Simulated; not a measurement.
# Hg2N4Cl4Cu, PBE: a self-consistent calculation at fixed positions

Program: an electronic-structure code (development build), plane waves with its own PAW datasets. The cell is a crystal's, with a point defect. It was generated, and needn't be a real material.

## Input

Lengths are in Å, energies in eV and positions fractional. Keys for the starting density, mixing and convergence are left out.

```yaml
crystal:
  lattice:
    - [4.234801, 4.252562, 0.025377]
    - [4.272019, -4.28978, 0.074912]
    - [-0.100289, 0.049535, -8.359162]
  atoms:
    - { symbol: Hg, position: [0.992099, 0.993764, 0.007747] }
    - { symbol: Hg, position: [0.010201, 0.018282, 0.485064] }
    - { symbol: "N", position: [0.271816, 0.747269, 0.999511] }
    - { symbol: "N", position: [0.242007, 0.766915, 0.470395] }
    - { symbol: "N", position: [0.752115, 0.267555, 0.996036] }
    - { symbol: "N", position: [0.775213, 0.277032, 0.487135] }
    - { symbol: Cl, position: [0.268649, 0.222678, 0.258218] }
    - { symbol: Cl, position: [0.246295, 0.302871, 0.733754] }
    - { symbol: Cl, position: [0.744376, 0.708179, 0.252136] }
    - { symbol: Cl, position: [0.752001, 0.730928, 0.755596] }
    - { symbol: Cu, position: [0.534155, 0.974578, 0.492428] }
kpoints:
  mp_grid: { grid: [3, 3, 2], shift: [0.5, 0.5, 0.5] }
magnetization:
  spin_polarized: false
scf:
  occupations: { method: fermi_dirac }
  lower_state_search: "off"
hamiltonian:
  pseudopotentials: { kind: paw }
  xc: pbe
basis:
  ecutwfc: 420
```

## Result

- Free energy: -40084.1539 eV per cell, -3644.0140 eV per atom (its zero depends on the PAW datasets)
- Energy extrapolated to zero smearing: -40083.7520 eV per cell
- Valence electrons: 107
- k-points at the start of the run: 9
- Spin: not polarised

Electrons near each atom are the smooth valence density's integral over a sphere (radii in Å: Hg 1.40, N 1.02, Cl 1.28, Cu 1.40). The spheres may overlap, only waves up to 11 Å⁻¹ are summed, and the values aren't ionic charges.

| Atom | Electrons |
|---|---|
| Hg 1 | 18.43 |
| Hg 2 | 18.63 |
| N 3 | 4.11 |
| N 4 | 4.34 |
| N 5 | 4.13 |
| N 6 | 4.27 |
| Cl 7 | 6.00 |
| Cl 8 | 5.95 |
| Cl 9 | 5.97 |
| Cl 10 | 5.97 |
| Cu 11 | 17.94 |

Long-wave Fourier components of the smooth valence density, as its integral over the cell times exp(-iG·r), in electrons:

| h k l | d, Å | Re | Im |
|---|---|---|---|
| 0 0 1 | 8.357 | -18.8 | -4.63 |
| 0 1 0 | 6.053 | 47.7 | 1.73 |
| 1 0 0 | 6.001 | 17.3 | 3.49 |
| 0 1 -1 | 4.961 | -16.7 | 5.86 |
| 1 0 -1 | 4.895 | 15.4 | -0.12 |
| 1 0 1 | 4.855 | 14.6 | -1.36 |
| 0 1 1 | 4.845 | -16.3 | -4.27 |
| 1 -1 0 | 4.271 | 19.1 | 5.00 |
| 1 1 0 | 4.252 | 10.7 | -3.71 |
| 0 0 2 | 4.178 | 42.5 | 5.25 |
| 1 1 -1 | 3.827 | 19.4 | 5.52 |
| 1 -1 1 | 3.821 | 11.3 | -6.09 |
| 1 -1 -1 | 3.785 | 17.2 | -5.10 |
| 1 1 1 | 3.754 | 13.9 | 1.20 |

This state isn't known to be the ground state.
